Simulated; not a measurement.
# CoO2H2, a composed functional: a self-consistent calculation at fixed positions

Program: an electronic-structure code (development build), plane waves with its own PAW datasets. The cell is strained, with displaced atoms. It was generated, and needn't be a real material.

## Input

Lengths are in Å, energies in eV and positions fractional. Keys for the starting density, mixing and convergence are left out.

```yaml
crystal:
  lattice:
    - [3.189555, 0.000321, 0.046284]
    - [-1.594499, 2.764041, 0.037106]
    - [0.067595, 0.101601, 4.691735]
  atoms:
    - { symbol: Co, position: [0.972296, 0.988459, 0.996179], spin: 3.0 }
    - { symbol: O, position: [0.322553, 0.642351, 0.229132] }
    - { symbol: O, position: [0.678687, 0.37764, 0.781156] }
    - { symbol: H, position: [0.291891, 0.595879, 0.439488] }
    - { symbol: H, position: [0.67515, 0.3376, 0.570113] }
kpoints:
  mp_grid: { grid: [6, 6, 4], shift: [0, 0, 0] }
magnetization:
  spin_polarized: true
scf:
  occupations: { method: fermi_dirac }
hamiltonian:
  pseudopotentials: { kind: paw }
  xc: { exchange: pbesol, correlation: pbesol, exx: { coeff: 0.116 } }
basis:
  ecutwfc: 420
```

## Result

- Free energy: -6250.9562 eV per cell, -1250.1912 eV per atom (its zero depends on the PAW datasets)
- Energy extrapolated to zero smearing: -6250.9562 eV per cell
- Valence electrons: 31
- k-points at the start of the run: 76
- Spin: collinear
- Total spin moment of the cell: about 3.0 μB

Electrons near each atom are the smooth valence density's integral over a sphere (radii in Å: Co 1.39, O 0.95, H 0.66). The spheres may overlap, only waves up to 11 Å⁻¹ are summed, and the values aren't ionic charges. The spin moments are the program's own, from other spheres that don't overlap.

| Atom | Electrons | Spin moment, μB |
|---|---|---|
| Co 1 | 16.44 | 2.55 |
| O 2 | 5.83 | 0.06 |
| O 3 | 5.84 | 0.06 |
| H 4 | 1.00 | 0.00 |
| H 5 | 0.96 | 0.00 |

Long-wave Fourier components of the smooth valence density, as the integral over the cell of the density times exp(-iG·r), in electrons:

| h k l | d, Å | Re | Im |
|---|---|---|---|
| 0 0 1 | 4.687 | 15.1 | 0.32 |
| 1 -1 0 | 2.763 | 8.39 | 1.07 |
| 0 1 0 | 2.762 | 5.59 | 1.10 |
| 1 0 0 | 2.761 | 7.74 | 2.05 |
| 1 0 1 | 2.429 | 3.50 | 2.44 |
| 0 1 1 | 2.426 | 16.5 | 0.74 |
| 1 -1 1 | 2.383 | 17.8 | 1.46 |
| 1 -1 -1 | 2.376 | 3.71 | 0.20 |
| 0 0 2 | 2.344 | 4.21 | 0.95 |
| 0 1 -1 | 2.336 | 4.88 | 0.74 |
| 1 0 -1 | 2.332 | 17.2 | 1.85 |
| 1 0 2 | 1.829 | 9.58 | 1.91 |
| 0 1 2 | 1.827 | 12.8 | 0.42 |
| 1 -1 2 | 1.790 | 11.2 | 1.35 |

This state isn't known to be the ground state. A hybrid can settle in a wrong state on a partly filled d or f shell, so these values are doubtful.
